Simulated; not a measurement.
# Cd2Sb2Ca, r2SCAN: a self-consistent calculation at fixed positions

Program: an electronic-structure code (development build), plane waves with its own PAW datasets. The cell is a crystal's, with a point defect. It was generated, and needn't be a real material.

## Input

Lengths are in Å, energies in eV and positions fractional. Keys for the starting density, mixing and convergence are left out.

```yaml
crystal:
  lattice:
    - [2.315733, 3.911072, 0.123664]
    - [-2.419903, 3.971215, 0.019979]
    - [0.169433, 0.135521, 7.755812]
  atoms:
    - { symbol: Cd, position: [0.29545, 0.385902, 0.658019] }
    - { symbol: Sb, position: [0.66266, 0.674659, 0.364157] }
    - { symbol: Sb, position: [0.367911, 0.295524, 0.235666] }
    - { symbol: Cd, position: [0.62173, 0.696608, 0.756697] }
    - { symbol: Ca, position: [0.990996, 0.973471, 0.019624] }
kpoints:
  mp_grid: { grid: [5, 5, 3], shift: [0.0, 0.0, 0.0] }
magnetization:
  spin_polarized: false
scf:
  occupations: { method: fermi_dirac, width: 0.0167 }
  lower_state_search: "off"
hamiltonian:
  pseudopotentials: { kind: paw }
  xc: r2scan
basis:
  ecutwfc: 500
```

## Result

- Free energy: -31356.3222 eV per cell, -6271.2644 eV per atom (its zero depends on the PAW datasets)
- Energy extrapolated to zero smearing: -31356.3207 eV per cell
- Valence electrons: 80
- k-points at the start of the run: 38
- Spin: not polarised

Electrons near each atom are the smooth valence density's integral over a sphere (radii in Å: Cd 1.40, Sb 1.40, Ca 1.40). The spheres may overlap, only waves up to 11 Å⁻¹ are summed, and the values aren't ionic charges.

| Atom | Electrons |
|---|---|
| Cd 1 | 18.75 |
| Sb 2 | 13.10 |
| Sb 3 | 13.25 |
| Cd 4 | 18.84 |
| Ca 5 | 8.39 |

Long-wave Fourier components of the smooth valence density, as its integral over the cell times exp(-iG·r), in electrons:

| h k l | d, Å | Re | Im |
|---|---|---|---|
| 0 0 1 | 7.746 | -8.34 | 9.40 |
| 0 1 0 | 4.105 | -18.5 | 4.93 |
| 1 0 0 | 4.008 | -22.1 | -2.59 |
| 1 1 0 | 3.938 | -17.7 | 1.55 |
| 0 0 2 | 3.873 | -27.2 | -5.91 |
| 0 1 -1 | 3.657 | 23.9 | 9.06 |
| 1 0 1 | 3.644 | 11.8 | -1.98 |
| 0 1 1 | 3.598 | 6.17 | -8.63 |
| 1 1 1 | 3.564 | 16.7 | -3.10 |
| 1 0 -1 | 3.481 | 9.86 | 6.54 |
| 1 1 -1 | 3.460 | 7.50 | 2.79 |
| 1 0 2 | 2.867 | 1.85 | -0.57 |
| 0 1 -2 | 2.845 | 33.8 | -4.75 |
| 1 1 2 | 2.813 | 37.7 | 1.54 |

This state isn't known to be the ground state.
